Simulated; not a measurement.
# Zn2Cl4, PBE: a self-consistent calculation at fixed positions

Program: an electronic-structure code (development build), plane waves with its own PAW datasets. The cell is a known structure type with other elements put in, then strained and with its atoms displaced. It was generated, and needn't be a real material.

## Input

Lengths are in Å, energies in eV and positions fractional. Keys for the starting density, mixing and convergence are left out.

```yaml
crystal:
  lattice:
    - [5.865437, -0.021666, -0.034025]
    - [-0.021666, 5.853591, 0.007754]
    - [-0.022668, 0.005166, 3.928724]
  atoms:
    - { symbol: Zn, position: [0.984081, 0.948069, 0.04564] }
    - { symbol: Zn, position: [0.485998, 0.496782, 0.508524] }
    - { symbol: Cl, position: [0.325533, 0.246736, 0.03355] }
    - { symbol: Cl, position: [0.15494, 0.847354, 0.509266] }
    - { symbol: Cl, position: [0.719687, 0.715511, 0.998505] }
    - { symbol: Cl, position: [0.809215, 0.163568, 0.524236] }
kpoints:
  mp_grid: { grid: [3, 3, 5], shift: [0.0, 0.0, 0.0] }
magnetization:
  spin_polarized: false
scf:
  occupations: { method: fermi_dirac }
  lower_state_search: "off"
hamiltonian:
  pseudopotentials: { kind: paw }
  xc: pbe
basis:
  ecutwfc: 420
```

## Result

- Free energy: -10960.4453 eV per cell, -1826.7409 eV per atom (its zero depends on the PAW datasets)
- Energy extrapolated to zero smearing: -10960.4452 eV per cell
- Valence electrons: 52
- k-points at the start of the run: 23
- Spin: not polarised

Electrons near each atom are the smooth valence density's integral over a sphere (radii in Å: Zn 1.40, Cl 1.28). The spheres may overlap, only waves up to 11 Å⁻¹ are summed, and the values aren't ionic charges.

| Atom | Electrons |
|---|---|
| Zn 1 | 11.63 |
| Zn 2 | 10.69 |
| Cl 3 | 6.16 |
| Cl 4 | 6.32 |
| Cl 5 | 6.32 |
| Cl 6 | 6.22 |

Long-wave Fourier components of the smooth valence density, as its integral over the cell times exp(-iG·r), in electrons:

| h k l | d, Å | Re | Im |
|---|---|---|---|
| 1 0 0 | 5.865 | 1.68 | 1.36 |
| 0 1 0 | 5.854 | 4.74 | 2.71 |
| 1 -1 0 | 4.159 | 23.2 | -4.62 |
| 1 1 0 | 4.128 | 18.9 | 6.02 |
| 0 0 1 | 3.929 | -0.43 | -2.14 |
| 1 0 -1 | 3.281 | 11.7 | 3.89 |
| 0 1 1 | 3.266 | 11.8 | 0.59 |
| 0 1 -1 | 3.258 | 11.2 | 5.37 |
| 1 0 1 | 3.247 | 9.97 | -0.53 |
| 2 0 0 | 2.933 | 7.44 | 3.73 |
| 0 2 0 | 2.927 | 5.63 | 4.09 |
| 1 -1 -1 | 2.870 | 9.91 | -0.64 |
| 1 1 -1 | 2.855 | -14.4 | 2.42 |
| 1 -1 1 | 2.841 | 7.57 | -6.13 |

This state isn't known to be the ground state.
